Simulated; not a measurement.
# P8Ga6, r2SCAN: a self-consistent calculation at fixed positions

Program: an electronic-structure code (development build), plane waves with its own PAW datasets. The cell is a known structure type with other elements put in, at an estimated volume. It was generated, and needn't be a real material.

## Input

Lengths are in Å, energies in eV and positions fractional. Keys for the starting density, mixing and convergence are left out.

```yaml
crystal:
  lattice:
    - [-3.885452, 3.885452, 3.885452]
    - [3.885452, -3.885452, 3.885452]
    - [3.885452, 3.885452, -3.885452]
  atoms:
    - { symbol: P, position: [0.166, 0.166, 0.166] }
    - { symbol: P, position: [0.834, 0.5, 0.0] }
    - { symbol: P, position: [0.5, 0.0, 0.334] }
    - { symbol: P, position: [0.0, 0.834, 0.5] }
    - { symbol: P, position: [0.334, 0.5, 0.0] }
    - { symbol: P, position: [0.666, 0.666, 0.666] }
    - { symbol: P, position: [0.0, 0.334, 0.5] }
    - { symbol: P, position: [0.5, 0.0, 0.834] }
    - { symbol: Ga, position: [0.25, 0.625, 0.375] }
    - { symbol: Ga, position: [0.375, 0.25, 0.625] }
    - { symbol: Ga, position: [0.75, 0.875, 0.125] }
    - { symbol: Ga, position: [0.125, 0.75, 0.875] }
    - { symbol: Ga, position: [0.625, 0.375, 0.25] }
    - { symbol: Ga, position: [0.875, 0.125, 0.75] }
kpoints:
  mp_grid: { grid: [4, 4, 4], shift: [0.5, 0.5, 0.5] }
magnetization:
  spin_polarized: false
scf:
  occupations: { method: fermi_dirac }
  lower_state_search: "off"
hamiltonian:
  pseudopotentials: { kind: paw }
  xc: r2scan
basis:
  ecutwfc: 500
```

## Result

- Free energy: -28808.8287 eV per cell, -2057.7735 eV per atom (its zero depends on the PAW datasets)
- Energy extrapolated to zero smearing: -28808.7069 eV per cell
- Valence electrons: 118
- k-points at the start of the run: 6
- Spin: not polarised

Electrons near each atom are the smooth valence density's integral over a sphere (radii in Å: P 1.39, Ga 1.40). The spheres may overlap, only waves up to 11 Å⁻¹ are summed, and the values aren't ionic charges.

| Atom | Electrons |
|---|---|
| P 1 | 4.35 |
| P 2 | 4.35 |
| P 3 | 4.35 |
| P 4 | 4.35 |
| P 5 | 4.35 |
| P 6 | 4.35 |
| P 7 | 4.35 |
| P 8 | 4.35 |
| Ga 9 | 12.04 |
| Ga 10 | 12.04 |
| Ga 11 | 12.04 |
| Ga 12 | 12.04 |
| Ga 13 | 12.04 |
| Ga 14 | 12.04 |

Long-wave Fourier components of the smooth valence density, as its integral over the cell times exp(-iG·r), in electrons:

| h k l | d, Å | Re | Im |
|---|---|---|---|
| 2 0 -1 | 3.172 | 12.8 | -23.0 |
| 0 1 1 | 3.172 | 12.8 | 23.0 |
| 0 1 -2 | 3.172 | 12.8 | 23.0 |
| 0 2 -1 | 3.172 | -12.8 | 23.0 |
| 1 0 1 | 3.172 | 12.8 | 23.0 |
| 1 0 -2 | 3.172 | -12.8 | -23.0 |
| 1 1 0 | 3.172 | 12.8 | 23.0 |
| 1 1 -2 | 3.172 | -12.8 | -23.0 |
| 1 -2 0 | 3.172 | 12.8 | 23.0 |
| 1 -2 1 | 3.172 | -12.8 | -23.0 |
| 2 -1 0 | 3.172 | -12.8 | 23.0 |
| 2 -1 -1 | 3.172 | -12.8 | 23.0 |
| 0 0 2 | 2.747 | -14.3 | 0.00 |
| 0 2 0 | 2.747 | -14.3 | 0.00 |

This state isn't known to be the ground state.
